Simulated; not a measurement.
# HfGe6Re6, r2SCAN: a self-consistent calculation at fixed positions

Program: an electronic-structure code (development build), plane waves with its own PAW datasets. The cell is a known structure type with other elements put in, at an estimated volume. It was generated, and needn't be a real material.

## Input

Lengths are in Å, energies in eV and positions fractional. Keys for the starting density, mixing and convergence are left out.

```yaml
crystal:
  lattice:
    - [5.244562, 0.0, 0.0]
    - [-2.622281, 4.541926, 0.0]
    - [0.0, 0.0, 8.365102]
  atoms:
    - { symbol: Hf, position: [0.0, 0.0, 0.0] }
    - { symbol: Ge, position: [0.3333, 0.6667, 0.5] }
    - { symbol: Ge, position: [0.6666, 0.3333, 0.5] }
    - { symbol: Ge, position: [0.3333, 0.6667, 0.0] }
    - { symbol: Ge, position: [0.6666, 0.3333, 0.0] }
    - { symbol: Ge, position: [0.0, 0.0, 0.341] }
    - { symbol: Ge, position: [0.0, 0.0, 0.659] }
    - { symbol: Re, position: [0.5, 0.0, 0.248] }
    - { symbol: Re, position: [0.5, 0.5, 0.248] }
    - { symbol: Re, position: [0.0, 0.5, 0.248] }
    - { symbol: Re, position: [0.0, 0.5, 0.752] }
    - { symbol: Re, position: [0.5, 0.5, 0.752] }
    - { symbol: Re, position: [0.5, 0.0, 0.752] }
kpoints:
  mp_grid: { grid: [4, 4, 2], shift: [0.0, 0.0, 0.5] }
magnetization:
  spin_polarized: false
scf:
  occupations: { method: fermi_dirac, width: 0.0491 }
  lower_state_search: "off"
hamiltonian:
  pseudopotentials: { kind: paw }
  xc: r2scan
basis:
  ecutwfc: 500
```

## Result

- Free energy: -106832.2304 eV per cell, -8217.8639 eV per atom (its zero depends on the PAW datasets)
- Energy extrapolated to zero smearing: -106832.1923 eV per cell
- Valence electrons: 200
- k-points at the start of the run: 7
- Spin: not polarised

Electrons near each atom are the smooth valence density's integral over a sphere (radii in Å: Hf 1.40, Ge 1.40, Re 1.40). The spheres may overlap, only waves up to 11 Å⁻¹ are summed, and the values aren't ionic charges.

| Atom | Electrons |
|---|---|
| Hf 1 | 23.81 |
| Ge 2 | 13.35 |
| Ge 3 | 13.35 |
| Ge 4 | 13.57 |
| Ge 5 | 13.57 |
| Ge 6 | 13.17 |
| Ge 7 | 13.17 |
| Re 8 | 14.10 |
| Re 9 | 14.10 |
| Re 10 | 14.10 |
| Re 11 | 14.10 |
| Re 12 | 14.10 |
| Re 13 | 14.10 |

Long-wave Fourier components of the smooth valence density, as its integral over the cell times exp(-iG·r), in electrons:

| h k l | d, Å | Re | Im |
|---|---|---|---|
| 0 0 1 | 8.365 | 11.2 | 0.00 |
| 0 1 0 | 4.542 | -1.51 | 0.00 |
| 1 0 0 | 4.542 | -1.52 | -0.01 |
| 1 -1 0 | 4.542 | -1.52 | -0.01 |
| 0 0 2 | 4.183 | -8.60 | 0.00 |
| 0 1 1 | 3.991 | 7.94 | 0.00 |
| 0 1 -1 | 3.991 | 7.94 | 0.00 |
| 1 0 1 | 3.991 | 7.94 | 0.00 |
| 1 0 -1 | 3.991 | 7.94 | 0.00 |
| 1 -1 1 | 3.991 | 7.94 | 0.00 |
| 1 -1 -1 | 3.991 | 7.94 | 0.00 |
| 0 1 2 | 3.077 | 6.90 | 0.00 |
| 0 1 -2 | 3.077 | 6.90 | 0.00 |
| 1 0 2 | 3.077 | 6.89 | -0.01 |

This state isn't known to be the ground state.
